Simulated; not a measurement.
# Au2La2, PBE: a self-consistent calculation at fixed positions

Program: an electronic-structure code (development build), plane waves with its own PAW datasets. The cell is disordered. It was generated, and needn't be a real material.

## Input

Lengths are in Å, energies in eV and positions fractional. Keys for the starting density, mixing and convergence are left out.

```yaml
crystal:
  lattice:
    - [4.676514, 0.878033, 0.489591]
    - [-0.419055, 3.924719, 0.411967]
    - [-0.895998, -0.315001, 5.648035]
  atoms:
    - { symbol: Au, position: [0.828364, 0.338862, 0.785072] }
    - { symbol: Au, position: [0.486693, 0.870782, 0.795344] }
    - { symbol: La, position: [0.272186, 0.427619, 0.458007] }
    - { symbol: La, position: [0.769884, 0.96936, 0.239365] }
kpoints:
  mp_grid: { grid: [4, 5, 3], shift: [0.0, 0.5, 0.0] }
magnetization:
  spin_polarized: false
scf:
  occupations: { method: fermi_dirac }
  lower_state_search: "off"
hamiltonian:
  pseudopotentials: { kind: paw }
  xc: pbe
basis:
  ecutwfc: 420
```

## Result

- Free energy: -38798.7606 eV per cell, -9699.6902 eV per atom (its zero depends on the PAW datasets)
- Energy extrapolated to zero smearing: -38798.6954 eV per cell
- Valence electrons: 60
- k-points at the start of the run: 31
- Spin: not polarised

Electrons near each atom are the smooth valence density's integral over a sphere (radii in Å: Au 1.40, La 1.40). The spheres may overlap, only waves up to 11 Å⁻¹ are summed, and the values aren't ionic charges.

| Atom | Electrons |
|---|---|
| Au 1 | 17.98 |
| Au 2 | 18.03 |
| La 3 | 8.42 |
| La 4 | 8.36 |

Long-wave Fourier components of the smooth valence density, as its integral over the cell times exp(-iG·r), in electrons:

| h k l | d, Å | Re | Im |
|---|---|---|---|
| 0 0 1 | 5.702 | 1.05 | 21.9 |
| 1 0 0 | 4.753 | -8.21 | 12.3 |
| 0 1 0 | 3.943 | 2.73 | -3.21 |
| 1 0 -1 | 3.780 | 5.07 | 15.3 |
| 1 0 1 | 3.534 | -8.17 | 0.42 |
| 0 1 1 | 3.356 | 7.45 | 0.66 |
| 1 1 0 | 3.184 | -3.21 | -11.8 |
| 0 1 -1 | 3.141 | 2.97 | 3.54 |
| 1 -1 0 | 2.905 | -16.6 | 13.4 |
| 0 0 2 | 2.851 | -19.8 | 12.2 |
| 1 1 1 | 2.793 | 22.0 | -8.16 |
| 1 1 -1 | 2.767 | -21.2 | -6.57 |
| 1 -1 -1 | 2.692 | -3.87 | 18.7 |
| 1 0 -2 | 2.522 | 4.69 | -8.87 |

This state isn't known to be the ground state.
